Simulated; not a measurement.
# I2N2Ca3, PBE: a self-consistent calculation at fixed positions

Program: an electronic-structure code (development build), plane waves with its own PAW datasets. The cell is a crystal's, with a point defect. It was generated, and needn't be a real material.

## Input

Lengths are in Å, energies in eV and positions fractional. Keys for the starting density, mixing and convergence are left out.

```yaml
crystal:
  lattice:
    - [1.870052, 3.273033, 0.002477]
    - [-1.838486, 3.254808, -0.023782]
    - [0.150234, -0.070373, 21.601997]
  atoms:
    - { symbol: I, position: [0.236746, 0.466804, 0.738069] }
    - { symbol: I, position: [0.609884, 0.748096, 0.253777] }
    - { symbol: "N", position: [0.988582, 0.985831, 0.990417] }
    - { symbol: "N", position: [0.908844, 0.0856, 0.489911] }
    - { symbol: Ca, position: [0.364593, 0.285104, 0.084582] }
    - { symbol: Ca, position: [0.646062, 0.593818, 0.575069] }
    - { symbol: Ca, position: [0.424314, 0.240936, 0.409698] }
kpoints:
  mp_grid: { grid: [6, 6, 1], shift: [0.5, 0.0, 0.5] }
magnetization:
  spin_polarized: false
scf:
  occupations: { method: fermi_dirac }
  lower_state_search: "off"
hamiltonian:
  pseudopotentials: { kind: paw }
  xc: pbe
basis:
  ecutwfc: 420
```

## Result

- Free energy: -21241.1906 eV per cell, -3034.4558 eV per atom (its zero depends on the PAW datasets)
- Energy extrapolated to zero smearing: -21241.0879 eV per cell
- Valence electrons: 74
- k-points at the start of the run: 18
- Spin: not polarised

Electrons near each atom are the smooth valence density's integral over a sphere (radii in Å: I 1.40, N 1.02, Ca 1.40). The spheres may overlap, only waves up to 11 Å⁻¹ are summed, and the values aren't ionic charges.

| Atom | Electrons |
|---|---|
| I 1 | 14.93 |
| I 2 | 15.03 |
| N 3 | 4.15 |
| N 4 | 4.48 |
| Ca 5 | 8.29 |
| Ca 6 | 8.35 |
| Ca 7 | 8.38 |

Long-wave Fourier components of the smooth valence density, as its integral over the cell times exp(-iG·r), in electrons:

| h k l | d, Å | Re | Im |
|---|---|---|---|
| 0 0 1 | 21.600 | -10.2 | -5.81 |
| 0 0 2 | 10.800 | -8.51 | -7.52 |
| 0 0 3 | 7.200 | 3.93 | -8.19 |
| 0 0 4 | 5.400 | 25.5 | -2.87 |
| 0 0 5 | 4.320 | -1.32 | -1.75 |
| 0 0 6 | 3.600 | -33.3 | -4.16 |
| 1 1 0 | 3.264 | -8.83 | 6.57 |
| 1 0 0 | 3.238 | -13.6 | -4.02 |
| 1 1 -1 | 3.230 | 10.1 | -2.27 |
| 1 1 1 | 3.224 | -11.3 | 12.0 |
| 0 1 0 | 3.211 | -9.74 | -1.45 |
| 1 0 1 | 3.206 | 16.5 | 5.45 |
| 1 0 -1 | 3.198 | -6.84 | -18.9 |
| 0 1 -1 | 3.183 | -1.07 | 11.3 |

This state isn't known to be the ground state.
